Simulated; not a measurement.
# ScNi2B2, a composed functional: a self-consistent calculation at fixed positions

Program: an electronic-structure code (development build), plane waves with its own PAW datasets. The cell is a known structure type with other elements put in, then strained and with its atoms displaced. It was generated, and needn't be a real material.

## Input

Lengths are in Å, energies in eV and positions fractional. Keys for the starting density, mixing and convergence are left out.

```yaml
crystal:
  lattice:
    - [0.031785, 3.320008, -0.022324]
    - [3.471106, 0.031785, 0.035205]
    - [1.706493, 1.704401, -4.519379]
  atoms:
    - { symbol: Sc, position: [0.011807, 0.054305, 0.945406] }
    - { symbol: Ni, position: [0.716636, 0.290863, 0.468525] }
    - { symbol: Ni, position: [0.206918, 0.82814, 0.55291] }
    - { symbol: B, position: [0.363287, 0.373247, 0.247452] }
    - { symbol: B, position: [0.669996, 0.618038, 0.71324] }
kpoints:
  mp_grid: { grid: [4, 3, 2], shift: [0, 0, 0] }
magnetization:
  spin_polarized: false
scf:
  occupations: { method: fermi_dirac }
hamiltonian:
  pseudopotentials: { kind: paw }
  xc: { exchange: pbe, correlation: pbe, exx: { coeff: 0.102 } }
basis:
  ecutwfc: 420
```

## Result

The hybrid ran on the mesh above. Its free energy and density were then corrected to a 6×6×4 mesh, by adding the change that a PBE run showed between the two meshes.

- Free energy: -14125.9533 eV per cell, -2825.1907 eV per atom (its zero depends on the PAW datasets)
- Valence electrons: 53
- k-points at the start of the run: 14
- Spin: not polarised

Electrons near each atom are the smooth valence density's integral over a sphere (radii in Å: Sc 1.40, Ni 1.38, B 1.15). The spheres may overlap, only waves up to 11 Å⁻¹ are summed, and the values aren't ionic charges.

| Atom | Electrons |
|---|---|
| Sc 1 | 9.81 |
| Ni 2 | 18.74 |
| Ni 3 | 18.91 |
| B 4 | 2.99 |
| B 5 | 3.37 |

Long-wave Fourier components of the smooth valence density, as its integral over the cell times exp(-iG·r), in electrons:

| h k l | d, Å | Re | Im |
|---|---|---|---|
| 0 0 1 | 4.525 | -23.0 | 4.84 |
| 0 1 0 | 3.262 | 7.18 | -3.56 |
| 0 1 1 | 3.218 | -4.73 | 4.20 |
| 1 0 1 | 3.130 | 10.5 | 2.84 |
| 1 0 0 | 3.103 | 5.74 | -0.08 |
| 1 1 1 | 2.422 | -15.3 | 4.24 |
| 1 -1 0 | 2.376 | -12.8 | -12.6 |
| 0 1 -1 | 2.300 | 8.23 | -4.21 |
| 0 0 2 | 2.262 | 21.8 | -0.06 |
| 0 1 2 | 2.254 | 17.7 | -4.84 |
| 1 0 2 | 2.247 | -6.00 | 1.67 |
| 1 0 -1 | 2.218 | -0.86 | -4.21 |
| 1 1 0 | 2.139 | 25.6 | -4.69 |
| 1 1 2 | 2.131 | 21.4 | -3.56 |

This state isn't known to be the ground state.
